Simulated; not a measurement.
# Se8Sm6, PBE: a self-consistent calculation at fixed positions

Program: an electronic-structure code (development build), plane waves with its own PAW datasets. The cell is strained, with displaced atoms. It was generated, and needn't be a real material.

## Input

Lengths are in Å, energies in eV and positions fractional. Keys for the starting density, mixing and convergence are left out.

```yaml
crystal:
  lattice:
    - [-4.366053, 4.369695, 4.410246]
    - [4.420495, -4.331434, 4.426428]
    - [4.36694, 4.332321, -4.371985]
  atoms:
    - { symbol: Se, position: [0.13843, 0.158088, 0.159058] }
    - { symbol: Se, position: [0.798832, 0.501938, 0.957583] }
    - { symbol: Se, position: [0.499307, 0.981564, 0.318258] }
    - { symbol: Se, position: [0.972608, 0.844464, 0.489035] }
    - { symbol: Se, position: [0.333119, 0.530424, 0.062841] }
    - { symbol: Se, position: [0.734451, 0.741992, 0.765677] }
    - { symbol: Se, position: [0.963992, 0.303766, 0.528974] }
    - { symbol: Se, position: [0.520889, 0.013687, 0.866205] }
    - { symbol: Sm, position: [0.242694, 0.60249, 0.428699] }
    - { symbol: Sm, position: [0.36818, 0.257493, 0.652577] }
    - { symbol: Sm, position: [0.73057, 0.86478, 0.113356] }
    - { symbol: Sm, position: [0.117179, 0.72234, 0.879894] }
    - { symbol: Sm, position: [0.617092, 0.364325, 0.225487] }
    - { symbol: Sm, position: [0.860678, 0.147364, 0.756309] }
kpoints:
  mp_grid: { grid: [3, 3, 3], shift: [0.0, 0.5, 0.5] }
magnetization:
  spin_polarized: false
scf:
  occupations: { method: fermi_dirac }
  lower_state_search: "off"
hamiltonian:
  pseudopotentials: { kind: paw }
  xc: pbe
basis:
  ecutwfc: 420
```

## Result

- Free energy: -93215.5313 eV per cell, -6658.2522 eV per atom (its zero depends on the PAW datasets)
- Energy extrapolated to zero smearing: -93213.2198 eV per cell
- Valence electrons: 224
- k-points at the start of the run: 14
- Spin: not polarised

Electrons near each atom are the smooth valence density's integral over a sphere (radii in Å: Se 1.40, Sm 1.40). The spheres may overlap, only waves up to 11 Å⁻¹ are summed, and the values aren't ionic charges.

| Atom | Electrons |
|---|---|
| Se 1 | 15.08 |
| Se 2 | 15.24 |
| Se 3 | 15.10 |
| Se 4 | 15.08 |
| Se 5 | 15.14 |
| Se 6 | 15.28 |
| Se 7 | 15.24 |
| Se 8 | 15.21 |
| Sm 9 | 13.66 |
| Sm 10 | 13.68 |
| Sm 11 | 13.91 |
| Sm 12 | 13.75 |
| Sm 13 | 13.71 |
| Sm 14 | 13.82 |

Long-wave Fourier components of the smooth valence density, as the integral over the cell of the density times exp(-iG·r), in electrons:

| h k l | d, Å | Re | Im |
|---|---|---|---|
| 0 1 0 | 6.269 | 5.14 | 1.16 |
| 1 0 0 | 6.227 | 3.19 | 12.6 |
| 1 0 -1 | 6.192 | -1.51 | -1.51 |
| 0 0 1 | 6.183 | 14.3 | 5.46 |
| 1 -1 0 | 6.183 | -0.39 | 9.60 |
| 0 1 -1 | 6.173 | -3.52 | 9.20 |
| 1 1 -1 | 4.418 | -3.15 | 3.80 |
| 1 -1 -1 | 4.394 | -1.15 | -1.41 |
| 1 -1 1 | 4.351 | 8.49 | -8.80 |
| 1 1 0 | 3.620 | -16.0 | 15.1 |
| 0 1 1 | 3.605 | -13.7 | 11.9 |
| 0 2 -1 | 3.599 | 12.9 | 11.5 |
| 1 -2 0 | 3.594 | -7.25 | 4.32 |
| 2 0 -1 | 3.590 | -6.88 | -13.5 |

This state isn't known to be the ground state. Spin polarisation was switched off, and a magnetic state may lie much lower.
